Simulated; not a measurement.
# ZrSe6Rb2, r2SCAN: a self-consistent calculation at fixed positions

Program: an electronic-structure code (development build), plane waves with its own PAW datasets. The cell is a known structure type with other elements put in, at an estimated volume. It was generated, and needn't be a real material.

## Input

Lengths are in Å, energies in eV and positions fractional. Keys for the starting density, mixing and convergence are left out.

```yaml
crystal:
  lattice:
    - [3.676139, 6.367256, 0.0]
    - [-3.676139, 6.367256, 0.0]
    - [0.0, 0.0, 5.746476]
  atoms:
    - { symbol: Zr, position: [0.0, 0.0, 0.0] }
    - { symbol: Se, position: [0.16, 0.68, 0.198] }
    - { symbol: Se, position: [0.16, 0.16, 0.198] }
    - { symbol: Se, position: [0.68, 0.16, 0.198] }
    - { symbol: Se, position: [0.84, 0.32, 0.802] }
    - { symbol: Se, position: [0.32, 0.84, 0.802] }
    - { symbol: Se, position: [0.84, 0.84, 0.802] }
    - { symbol: Rb, position: [0.3333, 0.3334, 0.692] }
    - { symbol: Rb, position: [0.6667, 0.6666, 0.308] }
kpoints:
  mp_grid: { grid: [3, 3, 3], shift: [0.0, 0.0, 0.0] }
magnetization:
  spin_polarized: false
scf:
  occupations: { method: tetrahedron }
  lower_state_search: "off"
hamiltonian:
  pseudopotentials: { kind: paw }
  xc: r2scan
basis:
  ecutwfc: 500
```

## Result

- Free energy: -43621.1931 eV per cell, -4846.7992 eV per atom (its zero depends on the PAW datasets)
- Valence electrons: 126
- k-points at the start of the run: 10
- Spin: not polarised

Electrons near each atom are the smooth valence density's integral over a sphere (radii in Å: Zr 1.40, Se 1.40, Rb 1.40). The spheres may overlap, only waves up to 11 Å⁻¹ are summed, and the values aren't ionic charges.

| Atom | Electrons |
|---|---|
| Zr 1 | 11.08 |
| Se 2 | 15.02 |
| Se 3 | 15.02 |
| Se 4 | 15.02 |
| Se 5 | 15.02 |
| Se 6 | 15.02 |
| Se 7 | 15.02 |
| Rb 8 | 7.46 |
| Rb 9 | 7.46 |

Long-wave Fourier components of the smooth valence density, as its integral over the cell times exp(-iG·r), in electrons:

| h k l | d, Å | Re | Im |
|---|---|---|---|
| 0 1 0 | 6.367 | 21.5 | 0.00 |
| 1 1 0 | 6.367 | 21.5 | 0.00 |
| 1 0 0 | 6.367 | 21.5 | 0.00 |
| 0 0 1 | 5.747 | 32.0 | 0.00 |
| 0 1 1 | 4.266 | 5.64 | 0.00 |
| 0 1 -1 | 4.266 | 25.5 | 0.00 |
| 1 0 1 | 4.266 | 5.64 | 0.00 |
| 1 0 -1 | 4.266 | 25.5 | 0.00 |
| 1 1 1 | 4.266 | 25.5 | 0.00 |
| 1 1 -1 | 4.266 | 5.64 | 0.00 |
| 1 2 0 | 3.676 | -6.22 | 0.00 |
| 1 -1 0 | 3.676 | -6.22 | 0.00 |
| 2 1 0 | 3.676 | -6.21 | 0.00 |
| 0 2 0 | 3.184 | -31.7 | 0.00 |

This state isn't known to be the ground state.
